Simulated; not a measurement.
# Li2NO6, r2SCAN: a self-consistent calculation at fixed positions

Program: an electronic-structure code (development build), plane waves with its own PAW datasets. The cell is a crystal's, with a point defect. It was generated, and needn't be a real material.

## Input

Lengths are in Å, energies in eV and positions fractional. Keys for the starting density, mixing and convergence are left out.

```yaml
crystal:
  lattice:
    - [1.942724, -4.251128, 0.042438]
    - [-0.021721, 2.5771, -3.928505]
    - [5.804854, -0.024624, 0.015768]
  atoms:
    - { symbol: Li, position: [0.993138, 0.007183, 0.990407] }
    - { symbol: Li, position: [0.013159, 0.508863, 0.489769] }
    - { symbol: "N", position: [0.495962, 0.252831, 0.244202] }
    - { symbol: O, position: [0.997836, 0.756309, 0.742472] }
    - { symbol: O, position: [0.508786, 0.238104, 0.755036] }
    - { symbol: O, position: [0.036039, 0.275842, 0.748444] }
    - { symbol: O, position: [0.031826, 0.271916, 0.243744] }
    - { symbol: O, position: [0.474163, 0.739179, 0.250172] }
    - { symbol: O, position: [0.987219, 0.729215, 0.246988] }
kpoints:
  mp_grid: { grid: [5, 5, 4], shift: [0.0, 0.5, 0.5] }
magnetization:
  spin_polarized: false
scf:
  occupations: { method: fermi_dirac }
  lower_state_search: "off"
hamiltonian:
  pseudopotentials: { kind: paw }
  xc: r2scan
total_charge: -1
basis:
  ecutwfc: 500
```

## Result

- Free energy: -4176.9105 eV per cell, -464.1012 eV per atom (its zero depends on the PAW datasets)
- Energy extrapolated to zero smearing: -4176.7728 eV per cell
- Valence electrons: 48
- k-points at the start of the run: 50
- Spin: not polarised

Electrons near each atom are the smooth valence density's integral over a sphere (radii in Å: Li 1.40, N 1.02, O 0.95). The spheres may overlap, only waves up to 11 Å⁻¹ are summed, and the values aren't ionic charges.

| Atom | Electrons |
|---|---|
| Li 1 | 5.14 |
| Li 2 | 5.80 |
| N 3 | 4.00 |
| O 4 | 5.29 |
| O 5 | 5.29 |
| O 6 | 5.29 |
| O 7 | 5.31 |
| O 8 | 5.33 |
| O 9 | 5.30 |

Long-wave Fourier components of the smooth valence density, as its integral over the cell times exp(-iG·r), in electrons:

| h k l | d, Å | Re | Im |
|---|---|---|---|
| 0 0 1 | 5.087 | 0.31 | -4.10 |
| 1 -1 0 | 3.915 | -0.32 | -3.41 |
| 1 0 1 | 3.913 | -1.01 | 3.86 |
| 0 1 0 | 3.906 | -1.97 | -3.58 |
| 1 -1 1 | 3.616 | 10.1 | 0.57 |
| 0 1 1 | 3.582 | 10.2 | 0.92 |
| 1 0 0 | 3.527 | 10.0 | -2.24 |
| 1 0 2 | 2.800 | -1.47 | 1.25 |
| 0 1 -1 | 2.768 | -1.51 | -2.12 |
| 1 -1 -1 | 2.760 | -1.46 | -0.30 |
| 0 0 2 | 2.543 | -21.2 | -0.34 |
| 1 -1 2 | 2.462 | 0.10 | 2.53 |
| 0 1 2 | 2.443 | 1.58 | 2.48 |
| 1 0 -1 | 2.406 | 0.31 | -2.15 |

This state isn't known to be the ground state.
